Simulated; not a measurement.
# B2Lu, r2SCAN: a self-consistent calculation at fixed positions

Program: an electronic-structure code (development build), plane waves with its own PAW datasets. The cell is strained, with displaced atoms. It was generated, and needn't be a real material.

## Input

Lengths are in Å, energies in eV and positions fractional. Keys for the starting density, mixing and convergence are left out.

```yaml
crystal:
  lattice:
    - [3.341731, -0.028219, -0.053176]
    - [-1.695304, 2.793722, 0.050013]
    - [-0.060747, 0.0309, 3.829824]
  atoms:
    - { symbol: B, position: [0.332204, 0.657093, 0.496908] }
    - { symbol: B, position: [0.710148, 0.310963, 0.463515] }
    - { symbol: Lu, position: [0.973451, 0.9276, 0.981153] }
kpoints:
  mp_grid: { grid: [6, 6, 5], shift: [0.0, 0.0, 0.0] }
magnetization:
  spin_polarized: false
scf:
  occupations: { method: fermi_dirac }
  lower_state_search: "off"
hamiltonian:
  pseudopotentials: { kind: paw }
  xc: r2scan
basis:
  ecutwfc: 500
```

## Result

- Free energy: -15058.7975 eV per cell, -5019.5992 eV per atom (its zero depends on the PAW datasets)
- Energy extrapolated to zero smearing: -15058.7834 eV per cell
- Valence electrons: 31
- k-points at the start of the run: 92
- Spin: not polarised

Electrons near each atom are the smooth valence density's integral over a sphere (radii in Å: B 1.15, Lu 1.40). The spheres may overlap, only waves up to 11 Å⁻¹ are summed, and the values aren't ionic charges.

| Atom | Electrons |
|---|---|
| B 1 | 3.00 |
| B 2 | 3.02 |
| Lu 3 | 23.11 |

Long-wave Fourier components of the smooth valence density, as the integral over the cell of the density times exp(-iG·r), in electrons:

| h k l | d, Å | Re | Im |
|---|---|---|---|
| 0 0 1 | 3.828 | 15.6 | 1.83 |
| 1 -1 0 | 2.885 | 14.4 | -4.37 |
| 1 0 0 | 2.842 | 15.4 | 2.91 |
| 0 1 0 | 2.779 | 13.6 | 7.11 |
| 1 -1 -1 | 2.344 | 14.5 | -6.18 |
| 1 0 -1 | 2.302 | 14.7 | 0.57 |
| 0 1 1 | 2.266 | 12.4 | 7.77 |
| 1 -1 1 | 2.265 | 14.7 | -2.47 |
| 1 0 1 | 2.262 | 14.2 | 3.94 |
| 0 1 -1 | 2.232 | 14.0 | 4.56 |
| 0 0 2 | 1.914 | 12.3 | 2.98 |
| 2 -1 0 | 1.670 | 10.3 | -1.32 |
| 1 -2 0 | 1.632 | 7.40 | -6.66 |
| 1 -1 -2 | 1.622 | 8.19 | -4.76 |

This state isn't known to be the ground state.
